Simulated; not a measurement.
# Au4Sb8, a composed functional: a self-consistent calculation at fixed positions

Program: an electronic-structure code (development build), plane waves with its own PAW datasets. The cell matches entry 1510289 of the Crystallography Open Database, at 1.016 times its volume per atom.

## Input

Lengths are in Å, energies in eV and positions fractional. Keys for the starting density, mixing and convergence are left out.

```yaml
crystal:
  lattice:
    - [6.695477, 0.0, 0.0]
    - [0.0, 6.695477, 0.0]
    - [0.0, 0.0, 6.695477]
  atoms:
    - { symbol: Au, position: [0.0, 0.0, 0.0] }
    - { symbol: Au, position: [0.5, 0.0, 0.5] }
    - { symbol: Au, position: [0.5, 0.5, 0.0] }
    - { symbol: Au, position: [0.0, 0.5, 0.5] }
    - { symbol: Sb, position: [0.375, 0.375, 0.375] }
    - { symbol: Sb, position: [0.125, 0.625, 0.875] }
    - { symbol: Sb, position: [0.875, 0.125, 0.625] }
    - { symbol: Sb, position: [0.625, 0.875, 0.125] }
    - { symbol: Sb, position: [0.625, 0.625, 0.625] }
    - { symbol: Sb, position: [0.875, 0.375, 0.125] }
    - { symbol: Sb, position: [0.125, 0.875, 0.375] }
    - { symbol: Sb, position: [0.375, 0.125, 0.875] }
kpoints:
  mp_grid: { grid: [3, 3, 3], shift: [0.0, 0.0, 0.0] }
magnetization:
  spin_polarized: false
scf:
  occupations: { method: fermi_dirac }
  lower_state_search: "off"
hamiltonian:
  pseudopotentials: { kind: paw }
  xc: { exchange: rpw86, correlation: pbe }
basis:
  ecutwfc: 420
```

## Result

- Free energy: -105194.9016 eV per cell, -8766.2418 eV per atom (its zero depends on the PAW datasets)
- Energy extrapolated to zero smearing: -105194.8245 eV per cell
- Valence electrons: 196
- k-points at the start of the run: 4
- Spin: not polarised

Electrons near each atom are the smooth valence density's integral over a sphere (radii in Å: Au 1.40, Sb 1.40). The spheres may overlap, only waves up to 11 Å⁻¹ are summed, and the values aren't ionic charges.

| Atom | Electrons |
|---|---|
| Au 1 | 17.97 |
| Au 2 | 17.97 |
| Au 3 | 17.97 |
| Au 4 | 17.97 |
| Sb 5 | 13.10 |
| Sb 6 | 13.10 |
| Sb 7 | 13.10 |
| Sb 8 | 13.10 |
| Sb 9 | 13.10 |
| Sb 10 | 13.10 |
| Sb 11 | 13.10 |
| Sb 12 | 13.10 |

Long-wave Fourier components of the smooth valence density, as its integral over the cell times exp(-iG·r), in electrons:

| h k l | d, Å | Re | Im |
|---|---|---|---|
| 1 1 1 | 3.866 | 26.1 | 0.00 |
| 1 1 -1 | 3.866 | 26.1 | 0.00 |
| 1 -1 1 | 3.866 | 26.1 | 0.00 |
| 1 -1 -1 | 3.866 | 26.1 | 0.00 |
| 0 0 2 | 3.348 | 51.1 | 0.00 |
| 0 2 0 | 3.348 | 51.1 | 0.00 |
| 2 0 0 | 3.348 | 51.1 | 0.00 |
| 0 2 1 | 2.994 | 50.0 | 0.00 |
| 0 2 -1 | 2.994 | -50.0 | 0.00 |
| 1 0 2 | 2.994 | 50.0 | 0.00 |
| 1 0 -2 | 2.994 | -50.0 | 0.00 |
| 2 1 0 | 2.994 | 50.0 | 0.00 |
| 2 -1 0 | 2.994 | -50.0 | 0.00 |
| 1 1 2 | 2.733 | -32.7 | 0.00 |

This state isn't known to be the ground state.
